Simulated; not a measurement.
# P2K4Be, PBE: a self-consistent calculation at fixed positions

Program: an electronic-structure code (development build), plane waves with its own PAW datasets. The cell is strained, with displaced atoms. It was generated, and needn't be a real material.

## Input

Lengths are in Å, energies in eV and positions fractional. Keys for the starting density, mixing and convergence are left out.

```yaml
crystal:
  lattice:
    - [5.704339, 0.057314, 0.057653]
    - [-2.802534, 4.985343, -0.04082]
    - [0.053342, -3.363425, 8.595163]
  atoms:
    - { symbol: P, position: [0.103326, 0.189947, 0.227937] }
    - { symbol: P, position: [0.986341, 0.873035, 0.774211] }
    - { symbol: K, position: [0.353116, 0.726653, 0.111386] }
    - { symbol: K, position: [0.626531, 0.225051, 0.863639] }
    - { symbol: K, position: [0.225751, 0.414797, 0.623985] }
    - { symbol: K, position: [0.781549, 0.568713, 0.351886] }
    - { symbol: Be, position: [0.012038, 0.030997, 0.001298] }
kpoints:
  mp_grid: { grid: [4, 4, 2], shift: [0.5, 0.0, 0.0] }
magnetization:
  spin_polarized: false
scf:
  occupations: { method: fermi_dirac }
  lower_state_search: "off"
hamiltonian:
  pseudopotentials: { kind: paw }
  xc: pbe
basis:
  ecutwfc: 420
```

## Result

- Free energy: -7757.7733 eV per cell, -1108.2533 eV per atom (its zero depends on the PAW datasets)
- Energy extrapolated to zero smearing: -7757.7726 eV per cell
- Valence electrons: 48
- k-points at the start of the run: 16
- Spin: not polarised

Electrons near each atom are the smooth valence density's integral over a sphere (radii in Å: P 1.39, K 1.40, Be 1.31). The spheres may overlap, only waves up to 11 Å⁻¹ are summed, and the values aren't ionic charges.

| Atom | Electrons |
|---|---|
| P 1 | 4.45 |
| P 2 | 4.43 |
| K 3 | 7.83 |
| K 4 | 7.84 |
| K 5 | 7.82 |
| K 6 | 7.82 |
| Be 7 | 2.25 |

Long-wave Fourier components of the smooth valence density, as its integral over the cell times exp(-iG·r), in electrons:

| h k l | d, Å | Re | Im |
|---|---|---|---|
| 0 0 1 | 8.586 | 4.02 | 0.08 |
| 0 1 -1 | 4.926 | 1.56 | -2.32 |
| 1 0 0 | 4.923 | 1.46 | -2.69 |
| 1 -1 0 | 4.810 | 0.99 | 0.26 |
| 0 1 0 | 4.664 | -6.86 | -1.60 |
| 1 0 -1 | 4.637 | -6.04 | 0.08 |
| 1 -1 1 | 4.623 | -7.35 | -0.32 |
| 0 0 2 | 4.293 | -7.04 | -0.16 |
| 1 0 1 | 3.979 | -4.82 | -1.07 |
| 0 1 -2 | 3.966 | -5.94 | -0.48 |
| 1 -1 -1 | 3.870 | -7.56 | 1.35 |
| 1 -1 2 | 3.592 | 15.6 | 1.66 |
| 0 1 1 | 3.584 | 15.8 | 3.84 |
| 1 0 -2 | 3.561 | 16.4 | -1.75 |

This state isn't known to be the ground state.
